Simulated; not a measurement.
# RbHgF3, PBE: a self-consistent calculation at fixed positions

Program: an electronic-structure code (development build), plane waves with its own PAW datasets. The cell is strained, with displaced atoms. It was generated, and needn't be a real material.

## Input

Lengths are in Å, energies in eV and positions fractional. Keys for the starting density, mixing and convergence are left out.

```yaml
crystal:
  lattice:
    - [4.614463, -0.001989, 0.009544]
    - [-0.001989, 4.60874, -0.008274]
    - [0.009544, -0.008274, 4.610767]
  atoms:
    - { symbol: Rb, position: [0.007846, 0.98974, 0.974502] }
    - { symbol: Hg, position: [0.497852, 0.493874, 0.49425] }
    - { symbol: F, position: [0.005996, 0.502536, 0.491347] }
    - { symbol: F, position: [0.501885, 0.98707, 0.510741] }
    - { symbol: F, position: [0.498453, 0.513112, 0.004396] }
kpoints:
  mp_grid: { grid: [4, 4, 4], shift: [0.5, 0.5, 0.0] }
magnetization:
  spin_polarized: false
scf:
  occupations: { method: gaussian, width: 0.1367 }
  lower_state_search: "off"
hamiltonian:
  pseudopotentials: { kind: paw }
  xc: pbe
basis:
  ecutwfc: 420
```

## Result

- Free energy: -19507.3481 eV per cell, -3901.4696 eV per atom (its zero depends on the PAW datasets)
- Energy extrapolated to zero smearing: -19507.3481 eV per cell
- Valence electrons: 50
- k-points at the start of the run: 32
- Spin: not polarised

Electrons near each atom are the smooth valence density's integral over a sphere (radii in Å: Rb 1.40, Hg 1.40, F 0.96). The spheres may overlap, only waves up to 11 Å⁻¹ are summed, and the values aren't ionic charges.

| Atom | Electrons |
|---|---|
| Rb 1 | 7.43 |
| Hg 2 | 18.38 |
| F 3 | 6.65 |
| F 4 | 6.65 |
| F 5 | 6.65 |

Long-wave Fourier components of the smooth valence density, as the integral over the cell of the density times exp(-iG·r), in electrons:

| h k l | d, Å | Re | Im |
|---|---|---|---|
| 1 0 0 | 4.614 | -16.2 | -0.75 |
| 0 0 1 | 4.611 | -16.3 | 0.32 |
| 0 1 0 | 4.609 | -16.2 | 0.94 |
| 1 0 1 | 3.268 | 12.1 | 0.71 |
| 0 1 -1 | 3.265 | 12.2 | -1.34 |
| 1 -1 0 | 3.262 | 12.1 | 0.33 |
| 1 1 0 | 3.260 | 12.1 | 0.26 |
| 1 0 -1 | 3.255 | 12.0 | -0.62 |
| 0 1 1 | 3.254 | 12.0 | 2.79 |
| 1 -1 1 | 2.670 | 7.56 | -0.27 |
| 1 1 1 | 2.662 | 7.59 | -0.88 |
| 1 1 -1 | 2.661 | 7.50 | -0.78 |
| 1 -1 -1 | 2.656 | 7.45 | -0.16 |
| 2 0 0 | 2.307 | 26.0 | -0.37 |

This state isn't known to be the ground state.
